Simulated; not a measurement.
# Sb2Te4Sn, a composed functional: a self-consistent calculation at fixed positions

Program: an electronic-structure code (development build), plane waves with its own PAW datasets. The cell is a crystal's, with a point defect. It was generated, and needn't be a real material.

## Input

Lengths are in Å, energies in eV and positions fractional. Keys for the starting density, mixing and convergence are left out.

```yaml
crystal:
  lattice:
    - [4.116577, -0.014662, -0.09818]
    - [-2.070986, 3.721391, 0.12727]
    - [-2.379157, 1.536493, 14.359659]
  atoms:
    - { symbol: Sb, position: [0.441388, 0.577571, 0.295803] }
    - { symbol: Te, position: [0.554814, 0.432619, 0.697476] }
    - { symbol: Te, position: [0.101491, 0.8393, 0.430503] }
    - { symbol: Te, position: [0.871042, 0.127998, 0.568106] }
    - { symbol: Sn, position: [0.965749, 0.979201, 0.999478] }
    - { symbol: Te, position: [0.284411, 0.72415, 0.853722] }
    - { symbol: Sb, position: [0.707865, 0.28392, 0.146138] }
kpoints:
  mp_grid: { grid: [3, 3, 1], shift: [0, 0, 0] }
magnetization:
  spin_polarized: false
scf:
  occupations: { method: fermi_dirac }
hamiltonian:
  pseudopotentials: { kind: paw }
  xc:
    exchange: pbe
    correlation: pbe
    exx: { coeff: 0.161, omega: 0.224 }
basis:
  ecutwfc: 420
```

## Result

The hybrid ran on the mesh above. Its free energy and density were then corrected to a 5×5×2 mesh, by adding the change that a PBE run showed between the two meshes.

- Free energy: -46931.6008 eV per cell, -6704.5144 eV per atom (its zero depends on the PAW datasets)
- Valence electrons: 108
- k-points at the start of the run: 5
- Spin: not polarised

Electrons near each atom are the smooth valence density's integral over a sphere (radii in Å: Sb 1.40, Te 1.40, Sn 1.40). The spheres may overlap, only waves up to 11 Å⁻¹ are summed, and the values aren't ionic charges.

| Atom | Electrons |
|---|---|
| Sb 1 | 12.91 |
| Te 2 | 13.95 |
| Te 3 | 14.05 |
| Te 4 | 13.98 |
| Sn 5 | 12.02 |
| Te 6 | 13.99 |
| Sb 7 | 12.95 |

Long-wave Fourier components of the smooth valence density, as its integral over the cell times exp(-iG·r), in electrons:

| h k l | d, Å | Re | Im |
|---|---|---|---|
| 0 0 1 | 14.264 | -5.51 | 1.44 |
| 0 0 2 | 7.132 | 1.13 | -0.32 |
| 0 0 3 | 4.755 | 0.81 | 1.02 |
| 0 1 0 | 3.685 | -0.20 | 3.71 |
| 0 1 1 | 3.683 | 0.06 | 0.83 |
| 1 -1 -1 | 3.612 | -3.93 | 0.28 |
| 1 0 0 | 3.571 | 0.62 | 2.56 |
| 0 0 4 | 3.566 | -5.37 | 0.94 |
| 1 0 -1 | 3.552 | -5.73 | 0.93 |
| 1 -1 0 | 3.522 | 3.22 | 0.26 |
| 1 -1 -2 | 3.482 | 2.47 | 2.81 |
| 0 1 -1 | 3.463 | 1.11 | 0.24 |
| 0 1 2 | 3.458 | -3.79 | 1.63 |
| 1 0 1 | 3.383 | 0.69 | -0.69 |

This state isn't known to be the ground state.
